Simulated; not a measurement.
# PdCoO2, PBE +U: a self-consistent calculation at fixed positions

Program: an electronic-structure code (development build), plane waves with its own PAW datasets. The cell matches entry 4515175 of the Crystallography Open Database, at 1.003 times its volume per atom.

## Input

Lengths are in Å, energies in eV and positions fractional. Keys for the starting density, mixing and convergence are left out.

```yaml
crystal:
  lattice:
    - [1.424, 2.466438, 0.0]
    - [-1.424, 2.466438, 0.0]
    - [0.0, -1.644292, 5.966285]
  atoms:
    - { symbol: Pd, position: [0.0, 0.0, 0.0] }
    - { symbol: Co, position: [0.5, 0.5, 0.5] }
    - { symbol: O, position: [0.11215, 0.11215, 0.33645] }
    - { symbol: O, position: [0.88785, 0.88785, 0.66355] }
kpoints:
  mp_grid: { grid: [7, 7, 3], shift: [0.0, 0.0, 0.5] }
magnetization:
  spin_polarized: true
scf:
  occupations: { method: cold, width: 0.18 }
hamiltonian:
  pseudopotentials: { kind: paw }
  xc: pbe
  hubbard:
    projectors: all-electron-ortho-atomic
    sites:
      - { species: Co, l: d, u_eff: 1.12 }
      - { species: Pd, l: d, u_eff: 1.2 }
    double_counting: amf
basis:
  ecutwfc: 420
```

## Result

- Free energy: -13232.8192 eV per cell, -3308.2048 eV per atom (its zero depends on the PAW datasets)
- Energy extrapolated to zero smearing: -13232.8129 eV per cell
- Valence electrons: 47
- k-points at the start of the run: 44
- Spin: collinear, with every site's spin moment under 0.01 μB

Electrons near each atom are the smooth valence density's integral over a sphere (radii in Å: Pd 1.40, Co 1.39, O 0.95). The spheres may overlap, only waves up to 11 Å⁻¹ are summed, and the values aren't ionic charges.

| Atom | Electrons |
|---|---|
| Pd 1 | 17.38 |
| Co 2 | 17.88 |
| O 3 | 5.73 |
| O 4 | 5.73 |

Long-wave Fourier components of the smooth valence density, as its integral over the cell times exp(-iG·r), in electrons:

| h k l | d, Å | Re | Im |
|---|---|---|---|
| 0 0 1 | 5.966 | -5.30 | 0.00 |
| 0 0 2 | 2.983 | 20.0 | 0.00 |
| 0 1 0 | 2.443 | 4.12 | 0.00 |
| 1 0 0 | 2.443 | 4.12 | 0.00 |
| 1 1 -1 | 2.443 | 4.12 | 0.00 |
| 0 1 -1 | 2.378 | 21.3 | 0.00 |
| 1 0 -1 | 2.378 | 21.3 | 0.00 |
| 1 1 0 | 2.378 | 21.3 | 0.00 |
| 0 1 1 | 2.160 | 12.2 | 0.00 |
| 1 0 1 | 2.160 | 12.2 | 0.00 |
| 1 1 -2 | 2.160 | 12.2 | 0.00 |
| 0 1 -2 | 2.031 | -7.75 | 0.00 |
| 1 0 -2 | 2.031 | -7.75 | 0.00 |
| 1 1 1 | 2.031 | -7.75 | 0.00 |

This state isn't known to be the ground state.
